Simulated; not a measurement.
# C5N2H6, PBE: a self-consistent calculation at fixed positions

Program: an electronic-structure code (development build), plane waves with its own PAW datasets. The system is an isolated atom, molecule or cluster in a periodic box.

## Input

Lengths are in Å, energies in eV and positions fractional. Keys for the starting density, mixing and convergence are left out.

```yaml
crystal:
  lattice:
    - [14.877905, 0.0, 0.0]
    - [0.0, 13.932366, 0.0]
    - [0.0, 0.0, 13.735127]
  atoms:
    - { symbol: C, position: [0.596256789, 0.530871751, 0.469971977] }
    - { symbol: C, position: [0.552543569, 0.465418744, 0.532286913] }
    - { symbol: "N", position: [0.470289947, 0.456868979, 0.53565991] }
    - { symbol: C, position: [0.410321833, 0.512837779, 0.47881294] }
    - { symbol: "N", position: [0.441342705, 0.574702825, 0.417740599] }
    - { symbol: C, position: [0.533588131, 0.587145628, 0.411688848] }
    - { symbol: C, position: [0.61849583, 0.402237289, 0.593887505] }
    - { symbol: H, position: [0.663726707, 0.545938664, 0.46211613] }
    - { symbol: H, position: [0.33537021, 0.498781983, 0.497246986] }
    - { symbol: H, position: [0.556617584, 0.641869426, 0.36327339] }
    - { symbol: H, position: [0.659507454, 0.358130574, 0.54041277] }
    - { symbol: H, position: [0.579635219, 0.359114443, 0.63672661] }
    - { symbol: H, position: [0.66462979, 0.450066547, 0.635169985] }
kpoints:
  mp_grid: { grid: [1, 1, 1], shift: [0.0, 0.0, 0.0] }
magnetization:
  spin_polarized: false
scf:
  occupations: { method: fixed }
  lower_state_search: "off"
hamiltonian:
  pseudopotentials: { kind: paw }
  xc: pbe
basis:
  ecutwfc: 420
```

## Result

- Free energy: -2116.9698 eV per cell, -162.8438 eV per atom (its zero depends on the PAW datasets)
- Valence electrons: 36
- k-points at the start of the run: 1
- Spin: not polarised

Electrons near each atom are the smooth valence density's integral over a sphere (radii in Å: C 1.06, N 1.02, H 0.66). The spheres may overlap, only waves up to 11 Å⁻¹ are summed, and the values aren't ionic charges.

| Atom | Electrons |
|---|---|
| C 1 | 4.64 |
| C 2 | 5.10 |
| N 3 | 5.57 |
| C 4 | 4.84 |
| N 5 | 5.48 |
| C 6 | 4.61 |
| C 7 | 4.60 |
| H 8 | 0.94 |
| H 9 | 0.79 |
| H 10 | 0.90 |
| H 11 | 0.82 |
| H 12 | 0.96 |
| H 13 | 0.84 |

Long-wave Fourier components of the smooth valence density, as its integral over the cell times exp(-iG·r), in electrons:

| h k l | d, Å | Re | Im |
|---|---|---|---|
| 1 0 0 | 14.878 | -30.2 | 4.50 |
| 0 1 0 | 13.932 | -31.8 | 0.11 |
| 0 0 1 | 13.735 | -31.8 | -0.94 |
| 1 1 0 | 10.169 | 29.1 | -4.13 |
| 1 -1 0 | 10.169 | 24.3 | -2.56 |
| 1 0 1 | 10.092 | 24.2 | -1.97 |
| 1 0 -1 | 10.092 | 29.3 | -4.99 |
| 0 1 1 | 9.781 | 33.9 | 0.88 |
| 0 1 -1 | 9.781 | 22.7 | -0.96 |
| 1 1 1 | 8.173 | -28.4 | 3.26 |
| 1 1 -1 | 8.173 | -23.2 | 2.98 |
| 1 -1 1 | 8.173 | -15.2 | -0.80 |
| 1 -1 -1 | 8.173 | -28.7 | 4.80 |
| 2 0 0 | 7.439 | 16.8 | -5.46 |

This state isn't known to be the ground state.
